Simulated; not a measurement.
# Ba2LaDyO6, PBE +U: a self-consistent calculation at fixed positions

Program: an electronic-structure code (development build), plane waves with its own PAW datasets. The cell is a known structure type with other elements put in, at an estimated volume. It was generated, and needn't be a real material.

## Input

Lengths are in Å, energies in eV and positions fractional. Keys for the starting density, mixing and convergence are left out.

```yaml
crystal:
  lattice:
    - [1.76715366, 3.06587467, 4.97601943]
    - [1.76715366, -3.06587467, 4.97601943]
    - [3.53446983, 0.0, -4.97601943]
  atoms:
    - { symbol: Ba, position: [0.2524, 0.2524, 0.7546] }
    - { symbol: Ba, position: [0.7476, 0.7476, 0.2454] }
    - { symbol: La, position: [0.0, 0.0, 0.0] }
    - { symbol: Dy, position: [0.5, 0.5, 0.5] }
    - { symbol: O, position: [0.281, 0.281, 0.356] }
    - { symbol: O, position: [0.719, 0.719, 0.644] }
    - { symbol: O, position: [0.274, 0.758, 0.7323] }
    - { symbol: O, position: [0.242, 0.726, 0.2677] }
    - { symbol: O, position: [0.726, 0.242, 0.2677] }
    - { symbol: O, position: [0.758, 0.274, 0.7323] }
kpoints:
  mp_grid: { grid: [4, 4, 4], shift: [0.0, 0.0, 0.0] }
magnetization:
  spin_polarized: true
scf:
  occupations: { method: cold, width: 0.0105 }
hamiltonian:
  pseudopotentials: { kind: paw }
  xc: pbe
  hubbard:
    projectors: all-electron-ortho-atomic
    sites: [{ species: Dy, l: f, u_eff: 5.66 }]
basis:
  ecutwfc: 420
```

## Result

- Free energy: -32167.5679 eV per cell, -3216.7568 eV per atom (its zero depends on the PAW datasets)
- Energy extrapolated to zero smearing: -32167.5679 eV per cell
- Valence electrons: 87
- k-points at the start of the run: 24
- Spin: collinear
- Total spin moment of the cell: about 5.0 μB

Electrons near each atom are the smooth valence density's integral over a sphere (radii in Å: Ba 1.40, La 1.40, Dy 1.40, O 0.95). The spheres may overlap, only waves up to 11 Å⁻¹ are summed, and the values aren't ionic charges. The spin moments are the program's own, from other spheres that don't overlap.

| Atom | Electrons | Spin moment, μB |
|---|---|---|
| Ba 1 | 7.37 | 0.00 |
| Ba 2 | 7.37 | 0.00 |
| La 3 | 8.39 | -0.03 |
| Dy 4 | 19.18 | 5.26 |
| O 5 | 5.70 | -0.06 |
| O 6 | 5.70 | -0.06 |
| O 7 | 5.69 | -0.07 |
| O 8 | 5.69 | -0.07 |
| O 9 | 5.69 | -0.07 |
| O 10 | 5.69 | -0.07 |

Eigenvalues of the Hubbard occupation matrices (spin up; spin down):

- Dy 4 4f: 0.99 0.99 0.99 1.00 1.00 1.00 1.00; 0.03 0.03 0.03 0.16 0.19 0.24 1.00

Long-wave Fourier components of the smooth valence density, as its integral over the cell times exp(-iG·r), in electrons:

| h k l | d, Å | Re | Im |
|---|---|---|---|
| 0 1 0 | 5.001 | -12.4 | 0.00 |
| 1 0 0 | 5.001 | -12.4 | 0.00 |
| 0 0 1 | 4.996 | -18.0 | 0.00 |
| 1 1 -1 | 4.976 | -12.7 | 0.00 |
| 0 1 -1 | 4.326 | 20.3 | 0.00 |
| 1 0 -1 | 4.326 | 20.3 | 0.00 |
| 1 1 0 | 4.322 | 21.6 | 0.00 |
| 1 -1 0 | 3.066 | 14.8 | 0.00 |
| 0 1 1 | 3.062 | 17.9 | 0.00 |
| 1 0 1 | 3.062 | 17.9 | 0.00 |
| 1 2 -1 | 3.053 | 15.1 | 0.00 |
| 2 1 -1 | 3.053 | 15.1 | 0.00 |
| 1 1 -2 | 3.052 | 12.4 | 0.00 |
| 1 -1 1 | 2.613 | -11.1 | 0.00 |

This state isn't known to be the ground state. An open f shell has many self-consistent states, and a run often ends in a higher one.
